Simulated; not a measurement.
# Cs4Cl4, PBE: a self-consistent calculation at fixed positions

Program: an electronic-structure code (development build), plane waves with its own PAW datasets. The cell is strained, with displaced atoms. It was generated, and needn't be a real material.

## Input

Lengths are in Å, energies in eV and positions fractional. Keys for the starting density, mixing and convergence are left out.

```yaml
crystal:
  lattice:
    - [4.037761, 4.183657, -4.065705]
    - [-4.026392, 4.188801, 4.082217]
    - [4.113316, 0.013941, 4.155201]
  atoms:
    - { symbol: Cs, position: [0.005817, 0.016634, 0.010782] }
    - { symbol: Cs, position: [0.504178, 0.498477, 0.004694] }
    - { symbol: Cs, position: [0.748877, 0.255037, 0.506597] }
    - { symbol: Cs, position: [0.241223, 0.726636, 0.508418] }
    - { symbol: Cl, position: [0.256761, 0.235697, 0.508252] }
    - { symbol: Cl, position: [0.757301, 0.759496, 0.520234] }
    - { symbol: Cl, position: [0.501768, 0.994936, 0.003749] }
    - { symbol: Cl, position: [0.996526, 0.485814, 0.990349] }
kpoints:
  mp_grid: { grid: [3, 3, 3], shift: [0.5, 0.0, 0.5] }
magnetization:
  spin_polarized: false
scf:
  occupations: { method: gaussian, width: 0.0684 }
  lower_state_search: "off"
hamiltonian:
  pseudopotentials: { kind: paw }
  xc: pbe
basis:
  ecutwfc: 420
```

## Result

- Free energy: -27016.4148 eV per cell, -3377.0519 eV per atom (its zero depends on the PAW datasets)
- Energy extrapolated to zero smearing: -27016.4148 eV per cell
- Valence electrons: 64
- k-points at the start of the run: 14
- Spin: not polarised

Electrons near each atom are the smooth valence density's integral over a sphere (radii in Å: Cs 1.40, Cl 1.28). The spheres may overlap, only waves up to 11 Å⁻¹ are summed, and the values aren't ionic charges.

| Atom | Electrons |
|---|---|
| Cs 1 | 6.70 |
| Cs 2 | 6.69 |
| Cs 3 | 6.70 |
| Cs 4 | 6.69 |
| Cl 5 | 6.21 |
| Cl 6 | 6.21 |
| Cl 7 | 6.21 |
| Cl 8 | 6.22 |

Long-wave Fourier components of the smooth valence density, as its integral over the cell times exp(-iG·r), in electrons:

| h k l | d, Å | Re | Im |
|---|---|---|---|
| 0 1 0 | 6.764 | -0.28 | -1.21 |
| 1 0 0 | 6.758 | 0.35 | 0.15 |
| 0 0 1 | 5.846 | 0.04 | 1.29 |
| 1 -1 0 | 5.732 | -0.02 | 0.50 |
| 0 1 1 | 4.445 | -0.31 | -1.45 |
| 1 0 -1 | 4.426 | 0.07 | -0.14 |
| 1 0 1 | 4.417 | -0.64 | 0.42 |
| 0 1 -1 | 4.402 | 0.61 | -0.19 |
| 1 1 0 | 4.186 | -0.82 | -0.28 |
| 1 -1 -1 | 4.114 | -0.78 | 1.26 |
| 1 -1 1 | 4.072 | -0.80 | 0.83 |
| 1 -2 0 | 3.477 | 2.37 | 0.29 |
| 2 -1 0 | 3.475 | -0.28 | 0.39 |
| 1 1 1 | 3.411 | -0.08 | -2.97 |

This state isn't known to be the ground state.
